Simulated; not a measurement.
# Te9Hf2, r2SCAN: a self-consistent calculation at fixed positions

Program: an electronic-structure code (development build), plane waves with its own PAW datasets. The cell is a crystal's, with a point defect. It was generated, and needn't be a real material.

## Input

Lengths are in Å, energies in eV and positions fractional. Keys for the starting density, mixing and convergence are left out.

```yaml
crystal:
  lattice:
    - [4.098715, -0.092358, 0.079675]
    - [2.217746, -7.403244, -0.284633]
    - [-0.275252, -0.614819, -13.874993]
  atoms:
    - { symbol: Te, position: [0.706617, 0.663419, 0.746763] }
    - { symbol: Te, position: [0.232378, 0.582767, 0.574467] }
    - { symbol: Te, position: [0.785109, 0.425661, 0.056431] }
    - { symbol: Te, position: [0.757669, 0.428278, 0.429989] }
    - { symbol: Te, position: [0.196687, 0.57812, 0.9324] }
    - { symbol: Hf, position: [0.272476, 0.391339, 0.748396] }
    - { symbol: Hf, position: [0.708173, 0.632864, 0.2665] }
    - { symbol: Te, position: [0.888139, 0.163274, 0.845966] }
    - { symbol: Te, position: [0.034944, 0.857179, 0.352654] }
    - { symbol: Te, position: [0.067104, 0.85527, 0.135187] }
    - { symbol: Te, position: [0.925752, 0.13882, 0.643838] }
kpoints:
  mp_grid: { grid: [5, 3, 2], shift: [0.5, 0.0, 0.0] }
magnetization:
  spin_polarized: false
scf:
  occupations: { method: fermi_dirac }
  lower_state_search: "off"
hamiltonian:
  pseudopotentials: { kind: paw }
  xc: r2scan
basis:
  ecutwfc: 500
```

## Result

- Free energy: -94421.7699 eV per cell, -8583.7973 eV per atom (its zero depends on the PAW datasets)
- Energy extrapolated to zero smearing: -94421.6845 eV per cell
- Valence electrons: 196
- k-points at the start of the run: 16
- Spin: not polarised

Electrons near each atom are the smooth valence density's integral over a sphere (radii in Å: Te 1.40, Hf 1.40). The spheres may overlap, only waves up to 11 Å⁻¹ are summed, and the values aren't ionic charges.

| Atom | Electrons |
|---|---|
| Te 1 | 14.18 |
| Te 2 | 14.07 |
| Te 3 | 14.05 |
| Te 4 | 14.13 |
| Te 5 | 14.05 |
| Hf 6 | 24.01 |
| Hf 7 | 23.79 |
| Te 8 | 14.14 |
| Te 9 | 14.05 |
| Te 10 | 14.00 |
| Te 11 | 14.02 |

Long-wave Fourier components of the smooth valence density, as its integral over the cell times exp(-iG·r), in electrons:

| h k l | d, Å | Re | Im |
|---|---|---|---|
| 0 0 1 | 13.825 | -2.30 | 18.0 |
| 0 1 0 | 7.329 | -58.3 | 15.3 |
| 0 0 2 | 6.913 | -37.5 | 3.75 |
| 0 1 1 | 6.730 | 45.4 | -13.1 |
| 0 1 -1 | 6.248 | -44.0 | 9.05 |
| 0 1 2 | 5.270 | -0.71 | -16.8 |
| 0 1 -2 | 4.818 | 1.29 | -5.60 |
| 0 0 3 | 4.609 | 13.0 | -15.6 |
| 0 1 3 | 4.069 | -30.2 | 13.1 |
| 1 1 0 | 3.992 | 24.9 | -3.55 |
| 1 0 0 | 3.894 | 37.1 | 16.2 |
| 1 1 -1 | 3.853 | 25.4 | 6.69 |
| 1 1 1 | 3.818 | -28.2 | -3.25 |
| 1 0 -1 | 3.812 | -26.9 | -0.98 |

This state isn't known to be the ground state.
